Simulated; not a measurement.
# AuMn, PBEsol with spin-orbit coupling: a self-consistent calculation at fixed positions

Program: an electronic-structure code (development build), plane waves with its own PAW datasets. The cell is a crystal's, with a point defect. It was generated, and needn't be a real material.

## Input

Lengths are in Å, energies in eV and positions fractional. Keys for the starting density, mixing and convergence are left out.

```yaml
crystal:
  lattice:
    - [2.887474, 0.004438, 0.002789]
    - [0.004438, 2.899674, 0.003271]
    - [0.002789, 0.003271, 2.899029]
  atoms:
    - { symbol: Au, position: [0.520021, 0.491979, 0.501543] }
    - { symbol: Mn, position: [0.018235, 0.011609, 9.9e-05], spin: 4.5, spin_axis: [0.00096, 0.00113, 1.0] }
kpoints:
  mp_grid: { grid: [6, 6, 6], shift: [0.5, 0.0, 0.0] }
magnetization:
  noncollinear: true
  spin_orbit: true
scf:
  occupations: { method: fermi_dirac }
hamiltonian:
  pseudopotentials: { kind: paw_fr }
  xc: pbesol
basis:
  ecutwfc: 420
```

## Result

- Free energy: -16911.5352 eV per cell, -8455.7676 eV per atom (its zero depends on the PAW datasets)
- Energy extrapolated to zero smearing: -16911.5033 eV per cell
- Valence electrons: 34
- k-points at the start of the run: 216
- Spin: spinor wavefunctions
- Total spin moment of the cell: about (0.0, 0.0, 3.3) μB

Electrons near each atom are the smooth valence density's integral over a sphere (radii in Å: Au 1.40, Mn 1.40). The spheres may overlap, only waves up to 11 Å⁻¹ are summed, and the values aren't ionic charges. The spin moments are the program's own, under a smooth weight round each atom that overlaps its neighbours', so an atom can show some of a neighbour's spin and they needn't add up to the total.

| Atom | Electrons | Spin moment (x, y, z), μB |
|---|---|---|
| Au 1 | 18.51 | 0.00, 0.00, 0.25 |
| Mn 2 | 15.21 | 0.00, 0.00, 2.88 |

Long-wave Fourier components of the smooth valence density, as its integral over the cell times exp(-iG·r), in electrons:

| h k l | d, Å | Re | Im |
|---|---|---|---|
| 0 1 0 | 2.900 | -1.12 | -1.33 |
| 0 0 1 | 2.899 | -1.11 | 0.10 |
| 1 0 0 | 2.888 | -1.07 | 0.25 |
| 0 1 1 | 2.053 | 15.0 | -0.27 |
| 1 1 0 | 2.049 | 14.8 | -1.98 |
| 0 1 -1 | 2.048 | 14.9 | -0.12 |
| 1 0 1 | 2.048 | 14.8 | -1.86 |
| 1 0 -1 | 2.044 | 14.8 | -1.71 |
| 1 -1 0 | 2.043 | 14.8 | -1.59 |
| 1 1 1 | 1.676 | 1.12 | -0.73 |
| 1 1 -1 | 1.671 | 1.12 | -0.81 |
| 1 -1 -1 | 1.670 | 1.28 | 0.56 |
| 1 -1 1 | 1.670 | 1.30 | 0.64 |
| 0 2 0 | 1.450 | 8.25 | -0.37 |

This state isn't known to be the ground state.
